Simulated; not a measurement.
# Cd4As6I2, a composed functional: a self-consistent calculation at fixed positions

Program: an electronic-structure code (development build), plane waves with its own PAW datasets. The cell is a slab in vacuum. It was generated, and needn't be a real material.

## Input

Lengths are in Å, energies in eV and positions fractional. Keys for the starting density, mixing and convergence are left out.

```yaml
crystal:
  lattice:
    - [6.50032, 0.0, 0.0]
    - [-1.129597, 6.295032, 0.0]
    - [0.0, 0.0, 16.005698]
  atoms:
    - { symbol: Cd, position: [0.485228, 0.175974, 0.225813] }
    - { symbol: Cd, position: [0.979224, 0.702803, 0.260953] }
    - { symbol: Cd, position: [0.628371, 0.8897, 0.018961] }
    - { symbol: Cd, position: [0.250975, 0.572805, 0.483338] }
    - { symbol: As, position: [0.283342, 0.246987, 0.384393] }
    - { symbol: As, position: [0.96252, 0.868482, 0.08859] }
    - { symbol: As, position: [0.947911, 0.065455, 0.351531] }
    - { symbol: As, position: [0.122705, 0.1818, 0.13202] }
    - { symbol: As, position: [0.860084, 0.29143, 0.254752] }
    - { symbol: As, position: [0.370736, 0.958023, 0.487885] }
    - { symbol: I, position: [0.456272, 0.718022, 0.239524] }
    - { symbol: I, position: [0.790688, 0.538752, 0.490536] }
kpoints:
  mp_grid: { grid: [3, 3, 1], shift: [0.0, 0.0, 0.0] }
magnetization:
  spin_polarized: false
scf:
  occupations: { method: fermi_dirac, width: 0.0169 }
  lower_state_search: "off"
hamiltonian:
  pseudopotentials: { kind: paw }
  xc: { exchange: r2scan, correlation: pbe }
basis:
  ecutwfc: 500
```

## Result

- Free energy: -77307.0322 eV per cell, -6442.2527 eV per atom (its zero depends on the PAW datasets)
- Energy extrapolated to zero smearing: -77307.0301 eV per cell
- Valence electrons: 204
- k-points at the start of the run: 5
- Spin: not polarised

Electrons near each atom are the smooth valence density's integral over a sphere (radii in Å: Cd 1.40, As 1.40, I 1.40). The spheres may overlap, only waves up to 11 Å⁻¹ are summed, and the values aren't ionic charges.

| Atom | Electrons |
|---|---|
| Cd 1 | 18.69 |
| Cd 2 | 18.60 |
| Cd 3 | 18.62 |
| Cd 4 | 18.69 |
| As 5 | 14.03 |
| As 6 | 14.18 |
| As 7 | 14.18 |
| As 8 | 14.05 |
| As 9 | 14.25 |
| As 10 | 13.80 |
| I 11 | 15.10 |
| I 12 | 15.06 |

Long-wave Fourier components of the smooth valence density, as its integral over the cell times exp(-iG·r), in electrons:

| h k l | d, Å | Re | Im |
|---|---|---|---|
| 0 0 1 | 16.006 | -26.5 | -117 |
| 0 0 2 | 8.003 | 2.57 | -0.12 |
| 1 0 0 | 6.398 | 9.17 | -8.23 |
| 0 1 0 | 6.295 | 20.1 | 7.99 |
| 1 0 1 | 5.941 | -3.16 | 13.3 |
| 1 0 -1 | 5.941 | 4.21 | 42.8 |
| 0 1 1 | 5.858 | 24.6 | -7.68 |
| 0 1 -1 | 5.858 | 47.4 | 22.7 |
| 0 0 3 | 5.335 | -24.5 | 6.45 |
| 1 0 2 | 4.997 | -4.36 | -7.68 |
| 1 0 -2 | 4.997 | -17.9 | -7.87 |
| 0 1 2 | 4.948 | 10.5 | 16.3 |
| 0 1 -2 | 4.948 | -9.86 | 37.2 |
| 1 -1 0 | 4.945 | 3.01 | 1.33 |

This state isn't known to be the ground state.
